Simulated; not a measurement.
# Si2Co2O6, r2SCAN: a self-consistent calculation at fixed positions

Program: an electronic-structure code (development build), plane waves with its own PAW datasets. The cell is a known structure type with other elements put in, at an estimated volume. It was generated, and needn't be a real material.

## Input

Lengths are in Å, energies in eV and positions fractional. Keys for the starting density, mixing and convergence are left out.

```yaml
crystal:
  lattice:
    - [3.5947024, 0.0, 0.0]
    - [0.0, 5.93231198, 0.0]
    - [-0.63040453, 0.0, 5.60865619]
  atoms:
    - { symbol: Si, position: [0.56076, 0.25, 0.32661] }
    - { symbol: Si, position: [0.43924, 0.75, 0.67339] }
    - { symbol: Co, position: [0.0, 0.0, 0.0] }
    - { symbol: Co, position: [0.0, 0.5, 0.0] }
    - { symbol: O, position: [0.2979, 0.0407, 0.2873] }
    - { symbol: O, position: [0.7021, 0.5407, 0.7127] }
    - { symbol: O, position: [0.7021, 0.9593, 0.7127] }
    - { symbol: O, position: [0.2979, 0.4593, 0.2873] }
    - { symbol: O, position: [0.7088, 0.25, 0.0602] }
    - { symbol: O, position: [0.2912, 0.75, 0.9398] }
kpoints:
  mp_grid: { grid: [5, 3, 3], shift: [0.5, 0.0, 0.5] }
magnetization:
  spin_polarized: false
scf:
  occupations: { method: methfessel_paxton, width: 0.0628 }
  lower_state_search: "off"
hamiltonian:
  pseudopotentials: { kind: paw }
  xc: r2scan
basis:
  ecutwfc: 500
```

## Result

- Free energy: -14948.5964 eV per cell, -1494.8596 eV per atom (its zero depends on the PAW datasets)
- Energy extrapolated to zero smearing: -14948.5975 eV per cell
- Valence electrons: 78
- k-points at the start of the run: 16
- Spin: not polarised

Electrons near each atom are the smooth valence density's integral over a sphere (radii in Å: Si 1.40, Co 1.39, O 0.95). The spheres may overlap, only waves up to 11 Å⁻¹ are summed, and the values aren't ionic charges.

| Atom | Electrons |
|---|---|
| Si 1 | 6.49 |
| Si 2 | 6.49 |
| Co 3 | 17.49 |
| Co 4 | 17.49 |
| O 5 | 5.88 |
| O 6 | 5.88 |
| O 7 | 5.88 |
| O 8 | 5.88 |
| O 9 | 5.87 |
| O 10 | 5.87 |

Long-wave Fourier components of the smooth valence density, as the integral over the cell of the density times exp(-iG·r), in electrons:

| h k l | d, Å | Re | Im |
|---|---|---|---|
| 0 0 1 | 5.609 | 33.4 | 0.00 |
| 0 1 1 | 4.075 | -12.0 | 0.00 |
| 0 1 -1 | 4.075 | 12.0 | 0.00 |
| 1 0 0 | 3.572 | 15.8 | 0.00 |
| 1 0 -1 | 3.178 | 38.9 | 0.00 |
| 1 1 0 | 3.060 | 4.82 | 0.00 |
| 1 -1 0 | 3.060 | -4.82 | 0.00 |
| 0 2 0 | 2.966 | 30.1 | 0.00 |
| 1 0 1 | 2.871 | 11.2 | 0.00 |
| 0 0 2 | 2.804 | 13.7 | 0.00 |
| 1 1 -1 | 2.801 | 5.35 | 0.00 |
| 1 -1 -1 | 2.801 | -5.35 | 0.00 |
| 0 2 1 | 2.622 | 12.7 | 0.00 |
| 0 2 -1 | 2.622 | 12.7 | 0.00 |

This state isn't known to be the ground state. Spin polarisation was switched off, and a magnetic state may lie much lower.
